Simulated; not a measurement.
# AgO2Rh, B3LYP5: a self-consistent calculation at fixed positions

Program: an electronic-structure code (development build), plane waves with its own PAW datasets. The cell is a known structure type with other elements put in, then strained and with its atoms displaced. It was generated, and needn't be a real material.

## Input

Lengths are in Å, energies in eV and positions fractional. Keys for the starting density, mixing and convergence are left out.

```yaml
crystal:
  lattice:
    - [3.119555, 0.013936, -0.003044]
    - [-1.547708, 2.66339, 0.014828]
    - [-0.013133, -1.754558, 5.101221]
  atoms:
    - { symbol: Ag, position: [0.980456, 0.936307, 0.937307] }
    - { symbol: O, position: [0.300251, 0.528599, 0.711419] }
    - { symbol: O, position: [0.727081, 0.592096, 0.29115] }
    - { symbol: Rh, position: [0.430809, 0.979646, 0.482027], spin: 1.0 }
kpoints:
  mp_grid: { grid: [4, 4, 2], shift: [0, 0, 0] }
magnetization:
  spin_polarized: true
scf:
  occupations: { method: fermi_dirac, width: 0.0114 }
hamiltonian:
  pseudopotentials: { kind: paw }
  xc: b3lyp5
basis:
  ecutwfc: 420
```

## Result

The hybrid ran on the mesh above. Its free energy and density were then corrected to a 7×7×4 mesh, by adding the change that a BLYP run showed between the two meshes.

- Free energy: -15140.6599 eV per cell, -3785.1650 eV per atom (its zero depends on the PAW datasets)
- Valence electrons: 48
- k-points at the start of the run: 20
- Spin: collinear, with every site's spin moment under 0.01 μB

Electrons near each atom are the smooth valence density's integral over a sphere (radii in Å: Ag 1.40, O 0.95, Rh 1.40). The spheres may overlap, only waves up to 11 Å⁻¹ are summed, and the values aren't ionic charges.

| Atom | Electrons |
|---|---|
| Ag 1 | 18.37 |
| O 2 | 5.83 |
| O 3 | 5.73 |
| Rh 4 | 16.70 |

Long-wave Fourier components of the smooth valence density, as its integral over the cell times exp(-iG·r), in electrons:

| h k l | d, Å | Re | Im |
|---|---|---|---|
| 0 0 1 | 5.110 | -1.71 | 4.67 |
| 1 0 0 | 2.665 | 0.98 | -2.44 |
| 1 -1 0 | 2.646 | 5.23 | -5.06 |
| 0 1 -1 | 2.626 | 2.41 | -0.21 |
| 0 0 2 | 2.555 | 9.83 | 10.0 |
| 1 0 -1 | 2.547 | 12.4 | 0.49 |
| 0 1 0 | 2.529 | 12.0 | 8.31 |
| 1 -1 1 | 2.527 | 11.9 | 2.84 |
| 1 0 1 | 2.213 | 21.9 | 8.23 |
| 1 -1 -1 | 2.205 | 20.1 | -2.94 |
| 0 1 -2 | 2.181 | 22.3 | -6.62 |
| 1 0 -2 | 2.025 | 4.17 | -7.04 |
| 0 1 1 | 2.024 | 1.86 | 3.48 |
| 1 -1 2 | 2.012 | 1.97 | 0.79 |

This state isn't known to be the ground state.
